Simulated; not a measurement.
# Zr2P2, a composed functional: a self-consistent calculation at fixed positions

Program: an electronic-structure code (development build), plane waves with its own PAW datasets. The cell is strained, with displaced atoms. It was generated, and needn't be a real material.

## Input

Lengths are in Å, energies in eV and positions fractional. Keys for the starting density, mixing and convergence are left out.

```yaml
crystal:
  lattice:
    - [-2.661794, 5.202005, 2.736714]
    - [2.690478, -0.001808, 2.769015]
    - [2.624322, 2.550092, 0.064348]
  atoms:
    - { symbol: Zr, position: [0.984852, 0.026838, 0.987792] }
    - { symbol: Zr, position: [0.491549, 0.515535, 0.020704] }
    - { symbol: P, position: [0.232292, 0.724311, 0.521354] }
    - { symbol: P, position: [0.766603, 0.232089, 0.507723] }
kpoints:
  mp_grid: { grid: [2, 4, 4], shift: [0, 0, 0] }
magnetization:
  spin_polarized: false
scf:
  occupations: { method: cold, width: 0.2339 }
hamiltonian:
  pseudopotentials: { kind: paw }
  xc:
    exchange: pbe
    correlation: pbe
    exx: { coeff: 0.102, omega: 0.305 }
basis:
  ecutwfc: 420
```

## Result

The hybrid ran on the mesh above. Its free energy and density were then corrected to a 3×6×6 mesh, by adding the change that a PBE run showed between the two meshes.

- Free energy: -9886.2971 eV per cell, -2471.5743 eV per atom (its zero depends on the PAW datasets)
- Valence electrons: 34
- k-points at the start of the run: 20
- Spin: not polarised

Electrons near each atom are the smooth valence density's integral over a sphere (radii in Å: Zr 1.40, P 1.39). The spheres may overlap, only waves up to 11 Å⁻¹ are summed, and the values aren't ionic charges.

| Atom | Electrons |
|---|---|
| Zr 1 | 10.23 |
| Zr 2 | 9.99 |
| P 3 | 4.85 |
| P 4 | 4.96 |

Long-wave Fourier components of the smooth valence density, as its integral over the cell times exp(-iG·r), in electrons:

| h k l | d, Å | Re | Im |
|---|---|---|---|
| 1 0 0 | 6.137 | 0.84 | 0.42 |
| 0 1 0 | 3.279 | -0.14 | -0.49 |
| 0 1 1 | 3.208 | 0.10 | 0.86 |
| 1 -1 0 | 3.091 | 8.02 | 3.11 |
| 1 0 1 | 3.090 | -0.30 | 1.56 |
| 1 1 1 | 3.086 | 8.18 | -1.26 |
| 2 0 0 | 3.068 | 8.16 | 1.80 |
| 0 0 1 | 2.990 | 8.02 | 0.04 |
| 1 1 0 | 2.728 | 13.3 | -0.22 |
| 1 -1 -1 | 2.649 | 12.3 | 2.21 |
| 2 0 1 | 2.575 | 11.7 | 0.94 |
| 2 1 1 | 2.455 | -0.40 | 0.97 |
| 2 -1 0 | 2.429 | -0.55 | 0.73 |
| 1 0 -1 | 2.411 | -0.19 | -0.76 |

This state isn't known to be the ground state.
